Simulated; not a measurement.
# O6Pb2TeMg, PBE: a self-consistent calculation at fixed positions

Program: an electronic-structure code (development build), plane waves with its own PAW datasets. The cell matches entry 1008899 of the Crystallography Open Database, at 0.992 times its volume per atom.

## Input

Lengths are in Å, energies in eV and positions fractional. Keys for the starting density, mixing and convergence are left out.

```yaml
crystal:
  lattice:
    - [0.0, 3.980988, 3.980988]
    - [3.980988, 0.0, 3.980988]
    - [3.980988, 3.980988, 0.0]
  atoms:
    - { symbol: O, position: [0.7393, 0.2607, 0.2607] }
    - { symbol: O, position: [0.2607, 0.7393, 0.2607] }
    - { symbol: O, position: [0.2607, 0.7393, 0.7393] }
    - { symbol: O, position: [0.7393, 0.2607, 0.7393] }
    - { symbol: O, position: [0.2607, 0.2607, 0.7393] }
    - { symbol: O, position: [0.7393, 0.7393, 0.2607] }
    - { symbol: Pb, position: [0.25, 0.25, 0.25] }
    - { symbol: Pb, position: [0.75, 0.75, 0.75] }
    - { symbol: Te, position: [0.5, 0.5, 0.5] }
    - { symbol: Mg, position: [0.0, 0.0, 0.0] }
kpoints:
  mp_grid: { grid: [4, 4, 4], shift: [0.0, 0.0, 0.0] }
magnetization:
  spin_polarized: false
scf:
  occupations: { method: fermi_dirac }
  lower_state_search: "off"
hamiltonian:
  pseudopotentials: { kind: paw }
  xc: pbe
basis:
  ecutwfc: 420
```

## Result

- Free energy: -36120.3204 eV per cell, -3612.0320 eV per atom (its zero depends on the PAW datasets)
- Energy extrapolated to zero smearing: -36120.3204 eV per cell
- Valence electrons: 90
- k-points at the start of the run: 8
- Spin: not polarised

Electrons near each atom are the smooth valence density's integral over a sphere (radii in Å: O 0.95, Pb 1.40, Te 1.40, Mg 1.40). The spheres may overlap, only waves up to 11 Å⁻¹ are summed, and the values aren't ionic charges.

| Atom | Electrons |
|---|---|
| O 1 | 5.76 |
| O 2 | 5.76 |
| O 3 | 5.76 |
| O 4 | 5.76 |
| O 5 | 5.76 |
| O 6 | 5.76 |
| Pb 7 | 11.77 |
| Pb 8 | 11.77 |
| Te 9 | 15.60 |
| Mg 10 | 9.58 |

Long-wave Fourier components of the smooth valence density, as its integral over the cell times exp(-iG·r), in electrons:

| h k l | d, Å | Re | Im |
|---|---|---|---|
| 0 0 1 | 4.597 | -5.92 | 0.00 |
| 0 1 0 | 4.597 | -5.92 | 0.00 |
| 1 0 0 | 4.597 | -5.92 | 0.00 |
| 1 1 1 | 4.597 | -5.92 | 0.00 |
| 0 1 1 | 3.981 | 10.6 | 0.00 |
| 1 0 1 | 3.981 | 10.6 | 0.00 |
| 1 1 0 | 3.981 | 10.6 | 0.00 |
| 0 1 -1 | 2.815 | 20.9 | 0.00 |
| 1 0 -1 | 2.815 | 20.9 | 0.00 |
| 1 1 2 | 2.815 | 20.9 | 0.00 |
| 1 2 1 | 2.815 | 20.9 | 0.00 |
| 1 -1 0 | 2.815 | 20.9 | 0.00 |
| 2 1 1 | 2.815 | 20.9 | 0.00 |
| 0 1 2 | 2.401 | -0.57 | 0.00 |

This state isn't known to be the ground state.
